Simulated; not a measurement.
# TiNi, PBE: a self-consistent calculation at fixed positions

Program: an electronic-structure code (development build), plane waves with its own PAW datasets. The cell is a known structure type with other elements put in, at an estimated volume. It was generated, and needn't be a real material.

## Input

Lengths are in Å, energies in eV and positions fractional. Keys for the starting density, mixing and convergence are left out.

```yaml
crystal:
  lattice:
    - [3.08123045, 0.0, 0.0]
    - [0.0, 3.08123045, 0.0]
    - [0.0, 0.0, 3.08123045]
  atoms:
    - { symbol: Ti, position: [0.5, 0.5, 0.5] }
    - { symbol: Ni, position: [0.0, 0.0, 0.0] }
kpoints:
  mp_grid: { grid: [6, 6, 6], shift: [0.5, 0.5, 0.5] }
magnetization:
  spin_polarized: true
  magnetic_field: -7.17
scf:
  occupations: { method: fermi_dirac }
hamiltonian:
  pseudopotentials: { kind: paw }
  xc: pbe
basis:
  ecutwfc: 420
```

## Result

- Free energy: -8340.1072 eV per cell, -4170.0536 eV per atom (its zero depends on the PAW datasets)
- Energy extrapolated to zero smearing: -8340.0668 eV per cell
- Valence electrons: 30
- k-points at the start of the run: 10
- Spin: collinear, with every site's spin moment under 0.01 μB

Electrons near each atom are the smooth valence density's integral over a sphere (radii in Å: Ti 1.40, Ni 1.38). The spheres may overlap, only waves up to 11 Å⁻¹ are summed, and the values aren't ionic charges.

| Atom | Electrons |
|---|---|
| Ti 1 | 10.77 |
| Ni 2 | 17.78 |

Long-wave Fourier components of the smooth valence density, as its integral over the cell times exp(-iG·r), in electrons:

| h k l | d, Å | Re | Im |
|---|---|---|---|
| 0 0 1 | 3.081 | 6.39 | 0.00 |
| 0 1 0 | 3.081 | 6.39 | 0.00 |
| 1 0 0 | 3.081 | 6.39 | 0.00 |
| 0 1 1 | 2.179 | 16.5 | 0.00 |
| 0 1 -1 | 2.179 | 16.5 | 0.00 |
| 1 0 1 | 2.179 | 16.5 | 0.00 |
| 1 0 -1 | 2.179 | 16.5 | 0.00 |
| 1 1 0 | 2.179 | 16.5 | 0.00 |
| 1 -1 0 | 2.179 | 16.5 | 0.00 |
| 1 1 1 | 1.779 | 5.25 | 0.00 |
| 1 1 -1 | 1.779 | 5.25 | 0.00 |
| 1 -1 1 | 1.779 | 5.25 | 0.00 |
| 1 -1 -1 | 1.779 | 5.25 | 0.00 |
| 0 0 2 | 1.541 | 11.2 | 0.00 |

This state isn't known to be the ground state.
